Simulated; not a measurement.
# CdRb2Se2O6, a composed functional: a self-consistent calculation at fixed positions

Program: an electronic-structure code (development build), plane waves with its own PAW datasets. The cell is strained, with displaced atoms. It was generated, and needn't be a real material.

## Input

Lengths are in Å, energies in eV and positions fractional. Keys for the starting density, mixing and convergence are left out.

```yaml
crystal:
  lattice:
    - [5.645573, -0.001677, -0.000685]
    - [-2.824238, 4.898896, 0.008521]
    - [-2.824052, 1.644291, 6.425105]
  atoms:
    - { symbol: Cd, position: [0.003229, 0.003485, 0.994902] }
    - { symbol: Rb, position: [0.820004, 0.213515, 0.408751] }
    - { symbol: Rb, position: [0.199561, 0.811408, 0.585055] }
    - { symbol: Se, position: [0.624384, 0.357138, 0.869658] }
    - { symbol: Se, position: [0.362677, 0.619772, 0.120263] }
    - { symbol: O, position: [0.745765, 0.264203, 0.774154] }
    - { symbol: O, position: [0.740355, 0.720853, 0.764507] }
    - { symbol: O, position: [0.283569, 0.25341, 0.767105] }
    - { symbol: O, position: [0.266716, 0.751421, 0.233049] }
    - { symbol: O, position: [0.705655, 0.734472, 0.231789] }
    - { symbol: O, position: [0.251542, 0.281257, 0.245701] }
kpoints:
  mp_grid: { grid: [4, 4, 3], shift: [0.0, 0.0, 0.5] }
magnetization:
  spin_polarized: false
scf:
  occupations: { method: fermi_dirac, width: 0.0131 }
  lower_state_search: "off"
hamiltonian:
  pseudopotentials: { kind: paw }
  xc: { exchange: pbe, correlation: pbe }
basis:
  ecutwfc: 420
```

## Result

- Free energy: -29129.2960 eV per cell, -2648.1178 eV per atom (its zero depends on the PAW datasets)
- Energy extrapolated to zero smearing: -29129.2960 eV per cell
- Valence electrons: 106
- k-points at the start of the run: 26
- Spin: not polarised

Electrons near each atom are the smooth valence density's integral over a sphere (radii in Å: Cd 1.40, Rb 1.40, Se 1.40, O 0.95). The spheres may overlap, only waves up to 11 Å⁻¹ are summed, and the values aren't ionic charges.

| Atom | Electrons |
|---|---|
| Cd 1 | 18.65 |
| Rb 2 | 7.50 |
| Rb 3 | 7.50 |
| Se 4 | 17.93 |
| Se 5 | 17.37 |
| O 6 | 6.06 |
| O 7 | 5.72 |
| O 8 | 5.83 |
| O 9 | 5.81 |
| O 10 | 5.79 |
| O 11 | 5.79 |

Long-wave Fourier components of the smooth valence density, as its integral over the cell times exp(-iG·r), in electrons:

| h k l | d, Å | Re | Im |
|---|---|---|---|
| 0 0 1 | 6.422 | 29.1 | 0.88 |
| 1 -1 -1 | 4.744 | -3.56 | 0.51 |
| 0 1 0 | 4.743 | -0.46 | -1.88 |
| 1 0 0 | 4.742 | -0.29 | -1.39 |
| 0 1 1 | 4.372 | 18.4 | 0.88 |
| 1 -1 0 | 4.359 | 15.3 | 0.12 |
| 1 0 -1 | 4.358 | 17.9 | 0.06 |
| 1 -1 -2 | 3.436 | -16.3 | 0.87 |
| 1 0 1 | 3.434 | -16.8 | -0.53 |
| 0 1 -1 | 3.429 | -15.8 | -1.79 |
| 0 0 2 | 3.211 | -9.27 | 1.99 |
| 0 1 2 | 3.033 | 43.1 | 2.10 |
| 1 0 -2 | 3.024 | 41.7 | -2.15 |
| 1 -1 1 | 3.024 | 39.9 | 0.72 |

This state isn't known to be the ground state.
